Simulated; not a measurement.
# Mg2P2Sr, PBE0: a self-consistent calculation at fixed positions

Program: an electronic-structure code (development build), plane waves with its own PAW datasets. The cell is a known structure type with other elements put in, at an estimated volume. It was generated, and needn't be a real material.

## Input

Lengths are in Å, energies in eV and positions fractional. Keys for the starting density, mixing and convergence are left out.

```yaml
crystal:
  lattice:
    - [4.447549, 0.0, 0.0]
    - [-2.223775, 3.851691, 0.0]
    - [0.0, 0.0, 7.409428]
  atoms:
    - { symbol: Mg, position: [0.3333, 0.6667, 0.6286] }
    - { symbol: Mg, position: [0.6667, 0.3333, 0.3714] }
    - { symbol: P, position: [0.3333, 0.6667, 0.2571] }
    - { symbol: P, position: [0.6667, 0.3333, 0.7429] }
    - { symbol: Sr, position: [0.0, 0.0, 0.0] }
kpoints:
  mp_grid: { grid: [3, 3, 2], shift: [0, 0, 0] }
magnetization:
  spin_polarized: false
scf:
  occupations: { method: gaussian, width: 0.0147 }
hamiltonian:
  pseudopotentials: { kind: paw }
  xc: pbe0
basis:
  ecutwfc: 420
```

## Result

The hybrid ran on the mesh above. Its free energy and density were then corrected to a 5×5×3 mesh, by adding the change that a PBE run showed between the two meshes.

- Free energy: -8912.8823 eV per cell, -1782.5765 eV per atom (its zero depends on the PAW datasets)
- Valence electrons: 40
- k-points at the start of the run: 8
- Spin: not polarised

Electrons near each atom are the smooth valence density's integral over a sphere (radii in Å: Mg 1.40, P 1.39, Sr 1.40). The spheres may overlap, only waves up to 11 Å⁻¹ are summed, and the values aren't ionic charges.

| Atom | Electrons |
|---|---|
| Mg 1 | 8.88 |
| Mg 2 | 8.88 |
| P 3 | 4.48 |
| P 4 | 4.48 |
| Sr 5 | 7.98 |

Long-wave Fourier components of the smooth valence density, as its integral over the cell times exp(-iG·r), in electrons:

| h k l | d, Å | Re | Im |
|---|---|---|---|
| 0 0 1 | 7.409 | -4.65 | 0.00 |
| 1 -1 0 | 3.852 | -4.76 | 0.00 |
| 1 0 0 | 3.852 | -4.75 | 0.00 |
| 0 1 0 | 3.852 | -4.75 | 0.00 |
| 0 0 2 | 3.705 | -0.40 | 0.00 |
| 1 -1 1 | 3.417 | 5.40 | 0.00 |
| 1 -1 -1 | 3.417 | 15.8 | 0.00 |
| 1 0 1 | 3.417 | 15.8 | 0.00 |
| 1 0 -1 | 3.417 | 5.39 | 0.00 |
| 0 1 1 | 3.417 | 5.39 | 0.00 |
| 0 1 -1 | 3.417 | 15.8 | 0.00 |
| 1 -1 2 | 2.670 | 17.0 | 0.00 |
| 1 -1 -2 | 2.670 | -5.82 | 0.00 |
| 1 0 2 | 2.670 | -5.83 | 0.00 |

This state isn't known to be the ground state.
